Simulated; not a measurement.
# Cu2Rb2S4, PBE: a self-consistent calculation at fixed positions

Program: an electronic-structure code (development build), plane waves with its own PAW datasets. The cell is a known structure type with other elements put in, at an estimated volume. It was generated, and needn't be a real material.

## Input

Lengths are in Å, energies in eV and positions fractional. Keys for the starting density, mixing and convergence are left out.

```yaml
crystal:
  lattice:
    - [3.65733749, 5.93690803, 0.0]
    - [3.65733749, -5.93690803, 0.0]
    - [2.05992707, 0.0, -5.09851007]
  atoms:
    - { symbol: Cu, position: [0.9976, 0.0024, 0.75], spin: 1, spin_axis: [-0.48232, -0.18337, 0.85659] }
    - { symbol: Cu, position: [0.0024, 0.9976, 0.25], spin: 1, spin_axis: [0.6683, -0.71408, 0.20848] }
    - { symbol: Rb, position: [0.3553, 0.6447, 0.75] }
    - { symbol: Rb, position: [0.6447, 0.3553, 0.25] }
    - { symbol: S, position: [0.2966, 0.0844, 0.9019] }
    - { symbol: S, position: [0.9156, 0.7034, 0.5981] }
    - { symbol: S, position: [0.7034, 0.9156, 0.0981] }
    - { symbol: S, position: [0.0844, 0.2966, 0.4019] }
kpoints:
  mp_grid: { grid: [3, 3, 4], shift: [0.0, 0.0, 0.5] }
magnetization:
  noncollinear: true
  spin_orbit: false
scf:
  occupations: { method: fermi_dirac }
hamiltonian:
  pseudopotentials: { kind: paw }
  xc: pbe
basis:
  ecutwfc: 420
```

## Result

- Free energy: -23396.7367 eV per cell, -2924.5921 eV per atom (its zero depends on the PAW datasets)
- Energy extrapolated to zero smearing: -23396.5971 eV per cell
- Valence electrons: 80
- k-points at the start of the run: 12
- Spin: spinor wavefunctions, with every site's spin moment under 0.01 μB

Electrons near each atom are the smooth valence density's integral over a sphere (radii in Å: Cu 1.40, Rb 1.40, S 1.32). The spheres may overlap, only waves up to 11 Å⁻¹ are summed, and the values aren't ionic charges.

| Atom | Electrons |
|---|---|
| Cu 1 | 18.81 |
| Cu 2 | 18.81 |
| Rb 3 | 7.43 |
| Rb 4 | 7.43 |
| S 5 | 5.22 |
| S 6 | 5.22 |
| S 7 | 5.22 |
| S 8 | 5.22 |

Long-wave Fourier components of the smooth valence density, as its integral over the cell times exp(-iG·r), in electrons:

| h k l | d, Å | Re | Im |
|---|---|---|---|
| 1 -1 0 | 5.937 | 36.2 | 0.00 |
| 0 1 0 | 5.889 | 31.9 | 0.00 |
| 1 0 0 | 5.889 | 31.9 | 0.00 |
| 0 1 1 | 4.681 | -3.35 | 0.00 |
| 1 0 1 | 4.681 | 3.35 | 0.00 |
| 1 -1 1 | 3.868 | -3.14 | 0.00 |
| 1 -1 -1 | 3.868 | 3.14 | 0.00 |
| 1 -2 0 | 3.418 | 37.2 | 0.00 |
| 2 -1 0 | 3.418 | 37.2 | 0.00 |
| 1 1 0 | 3.391 | 30.9 | 0.00 |
| 0 1 -1 | 3.353 | 14.5 | 0.00 |
| 1 0 -1 | 3.353 | -14.5 | 0.00 |
| 1 -2 -1 | 3.125 | 3.35 | 0.00 |
| 2 -1 1 | 3.125 | -3.35 | 0.00 |

This state isn't known to be the ground state.
